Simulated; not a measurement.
# Ge2Au2Lu2, r2SCAN: a self-consistent calculation at fixed positions

Program: an electronic-structure code (development build), plane waves with its own PAW datasets. The cell is a known structure type with other elements put in, then strained and with its atoms displaced. It was generated, and needn't be a real material.

## Input

Lengths are in Å, energies in eV and positions fractional. Keys for the starting density, mixing and convergence are left out.

```yaml
crystal:
  lattice:
    - [2.167395, 3.75691, -0.004972]
    - [-2.154835, 3.749658, -0.010068]
    - [0.009067, -0.015449, 7.676296]
  atoms:
    - { symbol: Ge, position: [0.334999, 0.338361, 0.223681] }
    - { symbol: Ge, position: [0.65621, 0.693526, 0.737796] }
    - { symbol: Au, position: [0.344486, 0.343304, 0.761798] }
    - { symbol: Au, position: [0.682272, 0.642668, 0.268315] }
    - { symbol: Lu, position: [0.994802, 0.012686, 0.995146] }
    - { symbol: Lu, position: [0.003982, 0.999493, 0.497039] }
kpoints:
  mp_grid: { grid: [5, 5, 3], shift: [0.0, 0.0, 0.5] }
magnetization:
  spin_polarized: false
scf:
  occupations: { method: fermi_dirac }
  lower_state_search: "off"
hamiltonian:
  pseudopotentials: { kind: paw }
  xc: r2scan
basis:
  ecutwfc: 500
```

## Result

- Free energy: -64424.7993 eV per cell, -10737.4666 eV per atom (its zero depends on the PAW datasets)
- Energy extrapolated to zero smearing: -64424.7729 eV per cell
- Valence electrons: 116
- k-points at the start of the run: 38
- Spin: not polarised

Electrons near each atom are the smooth valence density's integral over a sphere (radii in Å: Ge 1.40, Au 1.40, Lu 1.40). The spheres may overlap, only waves up to 11 Å⁻¹ are summed, and the values aren't ionic charges.

| Atom | Electrons |
|---|---|
| Ge 1 | 13.24 |
| Ge 2 | 13.27 |
| Au 3 | 18.15 |
| Au 4 | 18.14 |
| Lu 5 | 22.78 |
| Lu 6 | 22.75 |

Long-wave Fourier components of the smooth valence density, as the integral over the cell of the density times exp(-iG·r), in electrons:

| h k l | d, Å | Re | Im |
|---|---|---|---|
| 0 0 1 | 7.676 | 0.43 | 0.48 |
| 0 0 2 | 3.838 | -9.95 | 1.92 |
| 1 1 0 | 3.753 | 15.3 | -0.03 |
| 1 0 0 | 3.751 | 13.2 | 0.98 |
| 0 1 0 | 3.740 | 12.4 | -1.22 |
| 1 1 -1 | 3.377 | 5.86 | 4.15 |
| 1 0 1 | 3.370 | 4.56 | -5.49 |
| 1 0 -1 | 3.370 | -5.27 | -1.03 |
| 0 1 -1 | 3.368 | -2.65 | -8.61 |
| 1 1 1 | 3.366 | -5.90 | 3.74 |
| 0 1 1 | 3.357 | 2.06 | -2.81 |
| 1 1 -2 | 2.689 | 47.5 | -4.04 |
| 0 1 -2 | 2.684 | 53.3 | -2.92 |
| 1 0 2 | 2.683 | 48.9 | 1.36 |

This state isn't known to be the ground state.
